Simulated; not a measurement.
# NiSnF6, PBE: a self-consistent calculation at fixed positions

Program: an electronic-structure code (development build), plane waves with its own PAW datasets. The cell is strained, with displaced atoms. It was generated, and needn't be a real material.

## Input

Lengths are in Å, energies in eV and positions fractional. Keys for the starting density, mixing and convergence are left out.

```yaml
crystal:
  lattice:
    - [2.614782, 4.502018, -0.002231]
    - [-2.571698, 4.477143, -0.001058]
    - [-2.587103, 1.482395, 4.65091]
  atoms:
    - { symbol: Ni, position: [0.498192, 0.020708, 0.492354] }
    - { symbol: Sn, position: [0.964727, 0.026675, 0.986314] }
    - { symbol: F, position: [0.406005, 0.576439, 0.20209] }
    - { symbol: F, position: [0.012476, 0.173016, 0.261419] }
    - { symbol: F, position: [0.793341, 0.800343, 0.228344] }
    - { symbol: F, position: [0.587326, 0.424676, 0.781791] }
    - { symbol: F, position: [0.994452, 0.77898, 0.763844] }
    - { symbol: F, position: [0.178579, 0.23057, 0.72841] }
kpoints:
  mp_grid: { grid: [4, 5, 4], shift: [0.5, 0.5, 0.5] }
magnetization:
  spin_polarized: true
scf:
  occupations: { method: fermi_dirac }
hamiltonian:
  pseudopotentials: { kind: paw }
  xc: pbe
basis:
  ecutwfc: 420
```

## Result

- Free energy: -16711.9567 eV per cell, -2088.9946 eV per atom (its zero depends on the PAW datasets)
- Energy extrapolated to zero smearing: -16711.9551 eV per cell
- Valence electrons: 74
- k-points at the start of the run: 40
- Spin: collinear
- Total spin moment of the cell: about 2.0 μB

Electrons near each atom are the smooth valence density's integral over a sphere (radii in Å: Ni 1.38, Sn 1.40, F 0.96). The spheres may overlap, only waves up to 11 Å⁻¹ are summed, and the values aren't ionic charges. The spin moments are the program's own, from other spheres that don't overlap.

| Atom | Electrons | Spin moment, μB |
|---|---|---|
| Ni 1 | 16.46 | 1.69 |
| Sn 2 | 13.16 | 0.00 |
| F 3 | 6.67 | 0.06 |
| F 4 | 6.67 | 0.04 |
| F 5 | 6.74 | 0.03 |
| F 6 | 6.80 | 0.02 |
| F 7 | 6.64 | 0.06 |
| F 8 | 6.68 | 0.05 |

Long-wave Fourier components of the smooth valence density, as the integral over the cell of the density times exp(-iG·r), in electrons:

| h k l | d, Å | Re | Im |
|---|---|---|---|
| 0 0 1 | 4.651 | -1.71 | 0.28 |
| 1 0 0 | 4.290 | 1.13 | 1.90 |
| 1 1 0 | 4.275 | 0.43 | 3.09 |
| 0 1 1 | 4.259 | -1.81 | 0.22 |
| 1 0 -1 | 3.789 | 17.0 | 1.21 |
| 1 1 1 | 3.774 | 22.7 | 0.79 |
| 0 1 0 | 3.765 | 19.4 | -3.06 |
| 1 0 1 | 2.758 | 21.3 | 4.71 |
| 1 1 -1 | 2.755 | 25.9 | 0.46 |
| 0 1 2 | 2.751 | 24.8 | 0.25 |
| 2 1 0 | 2.603 | 5.43 | -0.12 |
| 1 -1 -1 | 2.593 | 4.20 | 4.40 |
| 1 2 1 | 2.582 | 8.00 | -3.98 |
| 1 0 -2 | 2.374 | -8.51 | -0.07 |

This state isn't known to be the ground state.
